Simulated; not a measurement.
# Pr2O4, r2SCAN +U: a self-consistent calculation at fixed positions

Program: an electronic-structure code (development build), plane waves with its own PAW datasets. The cell is a known structure type with other elements put in, at an estimated volume. It was generated, and needn't be a real material.

## Input

Lengths are in Å, energies in eV and positions fractional. Keys for the starting density, mixing and convergence are left out.

```yaml
crystal:
  lattice:
    - [2.73451224, 2.73451224, 0.0]
    - [-2.73451224, 2.73451224, 0.0]
    - [0.0, 0.0, 5.46902447]
  atoms:
    - { symbol: Pr, position: [0.0, 0.0, 0.0], spin: 1.0 }
    - { symbol: Pr, position: [0.5, 0.5, 0.5], spin: 1.0 }
    - { symbol: O, position: [0.5, 0.0, 0.25] }
    - { symbol: O, position: [0.0, 0.5, 0.75] }
    - { symbol: O, position: [0.5, 0.0, 0.75] }
    - { symbol: O, position: [0.0, 0.5, 0.25] }
kpoints:
  mp_grid: { grid: [5, 5, 4], shift: [0.0, 0.0, 0.5] }
magnetization:
  spin_polarized: true
scf:
  occupations: { method: fermi_dirac, width: 0.0626 }
hamiltonian:
  pseudopotentials: { kind: paw }
  xc: r2scan
  hubbard:
    projectors: all-electron-ortho-atomic
    sites: [{ species: Pr, l: f, u_eff: 5.41 }]
basis:
  ecutwfc: 500
```

## Result

- Free energy: -16177.6343 eV per cell, -2696.2724 eV per atom (its zero depends on the PAW datasets)
- Energy extrapolated to zero smearing: -16177.6162 eV per cell
- Valence electrons: 50
- k-points at the start of the run: 50 (the crystal's symmetry wasn't imposed)
- Spin: collinear
- Total spin moment of the cell: about 2.0 μB

Electrons near each atom are the smooth valence density's integral over a sphere (radii in Å: Pr 1.40, O 0.95). The spheres may overlap, only waves up to 11 Å⁻¹ are summed, and the values aren't ionic charges. The spin moments are the program's own, from other spheres that don't overlap.

| Atom | Electrons | Spin moment, μB |
|---|---|---|
| Pr 1 | 10.38 | 1.50 |
| Pr 2 | 10.38 | 1.50 |
| O 3 | 5.70 | -0.29 |
| O 4 | 5.70 | -0.29 |
| O 5 | 5.70 | -0.29 |
| O 6 | 5.70 | -0.29 |

Long-wave Fourier components of the smooth valence density, as its integral over the cell times exp(-iG·r), in electrons:

| h k l | d, Å | Re | Im |
|---|---|---|---|
| 0 1 1 | 3.158 | 11.8 | 0.00 |
| 0 1 -1 | 3.158 | 11.8 | 0.00 |
| 1 0 1 | 3.158 | 11.9 | 0.00 |
| 1 0 -1 | 3.158 | 11.8 | 0.00 |
| 1 1 0 | 2.735 | -7.57 | 0.00 |
| 1 -1 0 | 2.735 | -7.57 | 0.00 |
| 0 0 2 | 2.735 | -7.58 | 0.00 |
| 0 2 0 | 1.934 | 15.7 | 0.00 |
| 2 0 0 | 1.934 | 15.7 | 0.00 |
| 1 1 2 | 1.934 | 15.7 | 0.00 |
| 1 1 -2 | 1.934 | 15.7 | 0.00 |
| 1 -1 2 | 1.934 | 15.7 | 0.00 |
| 1 -1 -2 | 1.934 | 15.7 | 0.00 |
| 1 2 1 | 1.649 | 1.92 | 0.00 |

This state isn't known to be the ground state. An open f shell has many self-consistent states, and a run often ends in a higher one.
